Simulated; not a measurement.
# Fe2Ti4O8, PBE +U: a self-consistent calculation at fixed positions

Program: an electronic-structure code (development build), plane waves with its own PAW datasets. The cell is a known structure type with other elements put in, at an estimated volume. It was generated, and needn't be a real material.

## Input

Lengths are in Å, energies in eV and positions fractional. Keys for the starting density, mixing and convergence are left out.

```yaml
crystal:
  lattice:
    - [0.0, 4.18111733, 4.18111733]
    - [4.18111733, 0.0, 4.18111733]
    - [4.18111733, 4.18111733, 0.0]
  atoms:
    - { symbol: Fe, position: [0.125, 0.125, 0.125] }
    - { symbol: Fe, position: [0.875, 0.875, 0.875] }
    - { symbol: Ti, position: [0.5, 0.5, 0.5] }
    - { symbol: Ti, position: [0.0, 0.5, 0.5] }
    - { symbol: Ti, position: [0.5, 0.5, 0.0] }
    - { symbol: Ti, position: [0.5, 0.0, 0.5] }
    - { symbol: O, position: [0.2666, 0.2666, 0.2666] }
    - { symbol: O, position: [0.2998, 0.7334, 0.7334] }
    - { symbol: O, position: [0.2666, 0.2666, 0.7002] }
    - { symbol: O, position: [0.7334, 0.2998, 0.7334] }
    - { symbol: O, position: [0.7002, 0.2666, 0.2666] }
    - { symbol: O, position: [0.7334, 0.7334, 0.7334] }
    - { symbol: O, position: [0.2666, 0.7002, 0.2666] }
    - { symbol: O, position: [0.7334, 0.7334, 0.2998] }
kpoints:
  mp_grid: { grid: [4, 4, 4], shift: [0.0, 0.0, 0.0] }
magnetization:
  spin_polarized: true
scf:
  occupations: { method: fermi_dirac }
hamiltonian:
  pseudopotentials: { kind: paw }
  xc: pbe
  hubbard:
    projectors: atomic
    sites:
      - { species: Ti, l: d, u_eff: 1.6 }
      - { species: O, l: p, u_eff: 3.72 }
basis:
  ecutwfc: 420
```

## Result

- Free energy: -23497.7299 eV per cell, -1678.4093 eV per atom (its zero depends on the PAW datasets)
- Energy extrapolated to zero smearing: -23497.5452 eV per cell
- Valence electrons: 128
- k-points at the start of the run: 8
- Spin: collinear
- Total spin moment of the cell: about 4.1 μB

Electrons near each atom are the smooth valence density's integral over a sphere (radii in Å: Fe 1.40, Ti 1.40, O 0.95). The spheres may overlap, only waves up to 11 Å⁻¹ are summed, and the values aren't ionic charges. The spin moments are the program's own, from other spheres that don't overlap.

| Atom | Electrons | Spin moment, μB |
|---|---|---|
| Fe 1 | 15.48 | 2.98 |
| Fe 2 | 15.48 | 2.98 |
| Ti 3 | 12.11 | -0.50 |
| Ti 4 | 12.11 | -0.50 |
| Ti 5 | 12.11 | -0.50 |
| Ti 6 | 12.11 | -0.50 |
| O 7 | 5.88 | 0.04 |
| O 8 | 5.88 | 0.04 |
| O 9 | 5.88 | 0.04 |
| O 10 | 5.88 | 0.04 |
| O 11 | 5.88 | 0.04 |
| O 12 | 5.88 | 0.04 |
| O 13 | 5.88 | 0.04 |
| O 14 | 5.88 | 0.04 |

Long-wave Fourier components of the smooth valence density, as its integral over the cell times exp(-iG·r), in electrons:

| h k l | d, Å | Re | Im |
|---|---|---|---|
| 0 0 1 | 4.828 | -6.34 | 0.00 |
| 0 1 0 | 4.828 | -6.34 | 0.00 |
| 1 0 0 | 4.828 | -6.34 | 0.00 |
| 1 1 1 | 4.828 | 6.34 | 0.00 |
| 0 1 -1 | 2.957 | 24.1 | 0.00 |
| 1 0 -1 | 2.957 | 24.1 | 0.00 |
| 1 1 2 | 2.957 | -24.1 | 0.00 |
| 1 2 1 | 2.957 | -24.1 | 0.00 |
| 1 -1 0 | 2.957 | 24.1 | 0.00 |
| 2 1 1 | 2.957 | -24.1 | 0.00 |
| 0 1 2 | 2.521 | -25.2 | 0.00 |
| 0 2 1 | 2.521 | -25.2 | 0.00 |
| 1 0 2 | 2.521 | -25.2 | 0.00 |
| 1 1 -1 | 2.521 | 25.2 | 0.00 |

This state isn't known to be the ground state.
